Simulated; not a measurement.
# As2Cd6Se6, PBE: a self-consistent calculation at fixed positions

Program: an electronic-structure code (development build), plane waves with its own PAW datasets. The cell is a known structure type with other elements put in, then strained and with its atoms displaced. It was generated, and needn't be a real material.

## Input

Lengths are in Å, energies in eV and positions fractional. Keys for the starting density, mixing and convergence are left out.

```yaml
crystal:
  lattice:
    - [5.751521, 3.259246, 3.209554]
    - [-5.740931, 3.55418, 2.859574]
    - [0.260715, -6.683978, 2.889949]
  atoms:
    - { symbol: As, position: [0.003939, 0.000891, 0.000117] }
    - { symbol: As, position: [0.504379, 0.520378, 0.515108] }
    - { symbol: Cd, position: [0.484813, 0.275121, 0.924255] }
    - { symbol: Cd, position: [0.914144, 0.478053, 0.280442] }
    - { symbol: Cd, position: [0.285528, 0.926861, 0.47353] }
    - { symbol: Cd, position: [0.410623, 0.782971, 0.984488] }
    - { symbol: Cd, position: [0.78922, 0.966068, 0.42541] }
    - { symbol: Cd, position: [0.974384, 0.424835, 0.776587] }
    - { symbol: Se, position: [0.583367, 0.259344, 0.276156] }
    - { symbol: Se, position: [0.271313, 0.577175, 0.236969] }
    - { symbol: Se, position: [0.246073, 0.275617, 0.590615] }
    - { symbol: Se, position: [0.767623, 0.730583, 0.073404] }
    - { symbol: Se, position: [0.752011, 0.07827, 0.769712] }
    - { symbol: Se, position: [0.091711, 0.773336, 0.752528] }
kpoints:
  mp_grid: { grid: [3, 3, 3], shift: [0.0, 0.5, 0.5] }
magnetization:
  spin_polarized: false
scf:
  occupations: { method: fermi_dirac }
  lower_state_search: "off"
hamiltonian:
  pseudopotentials: { kind: paw }
  xc: pbe
basis:
  ecutwfc: 420
```

## Result

- Free energy: -92052.7531 eV per cell, -6575.1966 eV per atom (its zero depends on the PAW datasets)
- Energy extrapolated to zero smearing: -92052.6147 eV per cell
- Valence electrons: 246
- k-points at the start of the run: 14
- Spin: not polarised

Electrons near each atom are the smooth valence density's integral over a sphere (radii in Å: As 1.40, Cd 1.40, Se 1.40). The spheres may overlap, only waves up to 11 Å⁻¹ are summed, and the values aren't ionic charges.

| Atom | Electrons |
|---|---|
| As 1 | 13.96 |
| As 2 | 13.90 |
| Cd 3 | 18.72 |
| Cd 4 | 18.71 |
| Cd 5 | 18.74 |
| Cd 6 | 18.71 |
| Cd 7 | 18.77 |
| Cd 8 | 18.71 |
| Se 9 | 15.07 |
| Se 10 | 15.00 |
| Se 11 | 15.01 |
| Se 12 | 14.99 |
| Se 13 | 15.05 |
| Se 14 | 15.12 |

Long-wave Fourier components of the smooth valence density, as its integral over the cell times exp(-iG·r), in electrons:

| h k l | d, Å | Re | Im |
|---|---|---|---|
| 1 0 0 | 6.824 | 0.26 | 0.17 |
| 0 1 0 | 6.597 | -2.06 | 2.48 |
| 0 0 1 | 6.588 | 1.38 | 1.74 |
| 0 1 -1 | 5.933 | -15.7 | -1.76 |
| 1 -1 0 | 5.732 | -13.8 | -3.02 |
| 1 0 -1 | 5.668 | -14.1 | -3.01 |
| 1 -1 1 | 4.506 | -5.55 | -3.06 |
| 1 1 -1 | 4.449 | 4.64 | 1.34 |
| 1 -1 -1 | 4.163 | -0.93 | -2.72 |
| 1 0 1 | 4.156 | 10.9 | 25.9 |
| 1 1 0 | 4.135 | 12.6 | 23.3 |
| 0 1 1 | 3.964 | 10.4 | 27.7 |
| 0 2 -1 | 3.542 | -34.5 | 9.50 |
| 0 1 -2 | 3.537 | 34.4 | 11.1 |

This state isn't known to be the ground state.
